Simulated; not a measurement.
# Zn4Tl4, a composed functional: a self-consistent calculation at fixed positions

Program: an electronic-structure code (development build), plane waves with its own PAW datasets. The cell is a known structure type with other elements put in, then strained and with its atoms displaced. It was generated, and needn't be a real material.

## Input

Lengths are in Å, energies in eV and positions fractional. Keys for the starting density, mixing and convergence are left out.

```yaml
crystal:
  lattice:
    - [7.251195, 0.02712, 0.014059]
    - [0.022641, 6.082234, 0.003518]
    - [0.007488, 0.002244, 3.87848]
  atoms:
    - { symbol: Zn, position: [0.119803, 0.245104, 0.254134] }
    - { symbol: Zn, position: [0.378342, 0.768764, 0.708337] }
    - { symbol: Zn, position: [0.585778, 0.264388, 0.322507] }
    - { symbol: Zn, position: [0.886287, 0.765278, 0.8215] }
    - { symbol: Tl, position: [0.356953, 0.274055, 0.622122] }
    - { symbol: Tl, position: [0.137455, 0.735214, 0.064904] }
    - { symbol: Tl, position: [0.863337, 0.267371, 0.922486] }
    - { symbol: Tl, position: [0.63865, 0.743399, 0.418187] }
kpoints:
  mp_grid: { grid: [2, 2, 3], shift: [0, 0, 0] }
magnetization:
  spin_polarized: false
scf:
  occupations: { method: fermi_dirac }
hamiltonian:
  pseudopotentials: { kind: paw }
  xc:
    exchange: pbe
    correlation: pbe
    exx: [{ coeff: 0.19, omega: 0.495 }, { coeff: 0.101 }]
basis:
  ecutwfc: 420
```

## Result

The hybrid ran on the mesh above. Its free energy and density were then corrected to a 3×3×5 mesh, by adding the change that a PBE run showed between the two meshes.

- Free energy: -59047.4037 eV per cell, -7380.9255 eV per atom (its zero depends on the PAW datasets)
- Valence electrons: 100
- k-points at the start of the run: 8
- Spin: not polarised

Electrons near each atom are the smooth valence density's integral over a sphere (radii in Å: Zn 1.40, Tl 1.40). The spheres may overlap, only waves up to 11 Å⁻¹ are summed, and the values aren't ionic charges.

| Atom | Electrons |
|---|---|
| Zn 1 | 11.68 |
| Zn 2 | 11.80 |
| Zn 3 | 11.88 |
| Zn 4 | 11.90 |
| Tl 5 | 11.83 |
| Tl 6 | 11.79 |
| Tl 7 | 11.50 |
| Tl 8 | 11.57 |

Long-wave Fourier components of the smooth valence density, as its integral over the cell times exp(-iG·r), in electrons:

| h k l | d, Å | Re | Im |
|---|---|---|---|
| 1 0 0 | 7.251 | -0.63 | -2.54 |
| 0 1 0 | 6.082 | -2.63 | 0.07 |
| 1 1 0 | 4.677 | -0.89 | 1.18 |
| 1 -1 0 | 4.643 | 2.45 | -1.48 |
| 0 0 1 | 3.878 | -0.94 | 2.09 |
| 2 0 0 | 3.626 | 1.01 | 0.97 |
| 1 0 1 | 3.425 | 25.8 | 0.96 |
| 1 0 -1 | 3.414 | 24.2 | 1.58 |
| 0 1 1 | 3.272 | -17.6 | 6.21 |
| 0 1 -1 | 3.268 | 17.9 | 3.25 |
| 2 1 0 | 3.124 | -4.75 | -1.37 |
| 2 -1 0 | 3.104 | 5.45 | 4.10 |
| 0 2 0 | 3.041 | -60.8 | 6.34 |
| 1 1 1 | 2.990 | 9.51 | 3.55 |

This state isn't known to be the ground state.
